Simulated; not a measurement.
# K2HgO2, r2SCAN: a self-consistent calculation at fixed positions

Program: an electronic-structure code (development build), plane waves with its own PAW datasets. The cell is strained, with displaced atoms. It was generated, and needn't be a real material.

## Input

Lengths are in Å, energies in eV and positions fractional. Keys for the starting density, mixing and convergence are left out.

```yaml
crystal:
  lattice:
    - [0.006407, 3.919788, -0.007491]
    - [3.971258, 0.006407, -0.018138]
    - [2.020879, 1.976333, -7.076862]
  atoms:
    - { symbol: K, position: [0.334638, 0.328031, 0.337018] }
    - { symbol: K, position: [0.673223, 0.67249, 0.661221] }
    - { symbol: Hg, position: [0.994919, 0.99886, 0.998982] }
    - { symbol: O, position: [0.138932, 0.137351, 0.71779] }
    - { symbol: O, position: [0.853272, 0.864694, 0.278782] }
kpoints:
  mp_grid: { grid: [5, 5, 3], shift: [0.5, 0.0, 0.5] }
magnetization:
  spin_polarized: false
scf:
  occupations: { method: fermi_dirac, width: 0.0798 }
  lower_state_search: "off"
hamiltonian:
  pseudopotentials: { kind: paw }
  xc: r2scan
basis:
  ecutwfc: 500
```

## Result

- Free energy: -18050.7099 eV per cell, -3610.1420 eV per atom (its zero depends on the PAW datasets)
- Energy extrapolated to zero smearing: -18050.7099 eV per cell
- Valence electrons: 50
- k-points at the start of the run: 38
- Spin: not polarised

Electrons near each atom are the smooth valence density's integral over a sphere (radii in Å: K 1.40, Hg 1.40, O 0.95). The spheres may overlap, only waves up to 11 Å⁻¹ are summed, and the values aren't ionic charges.

| Atom | Electrons |
|---|---|
| K 1 | 7.86 |
| K 2 | 7.86 |
| Hg 3 | 18.85 |
| O 4 | 5.60 |
| O 5 | 5.61 |

Long-wave Fourier components of the smooth valence density, as the integral over the cell of the density times exp(-iG·r), in electrons:

| h k l | d, Å | Re | Im |
|---|---|---|---|
| 0 0 1 | 7.064 | 7.59 | 0.05 |
| 0 1 1 | 3.832 | 15.0 | 0.20 |
| 0 1 0 | 3.814 | 15.8 | 0.07 |
| 1 0 1 | 3.781 | 15.4 | 0.91 |
| 1 0 0 | 3.773 | 15.2 | 0.77 |
| 0 0 2 | 3.532 | -0.70 | -0.08 |
| 0 1 2 | 3.050 | 14.7 | 0.23 |
| 0 1 -1 | 3.022 | 14.8 | 0.07 |
| 1 0 2 | 3.018 | 14.7 | 0.06 |
| 1 0 -1 | 3.007 | 14.5 | -0.10 |
| 1 1 1 | 2.794 | 29.6 | 0.58 |
| 1 -1 0 | 2.785 | 29.6 | 0.34 |
| 1 1 2 | 2.606 | 4.82 | 0.57 |
| 1 -1 -1 | 2.594 | 4.52 | 0.29 |

This state isn't known to be the ground state.
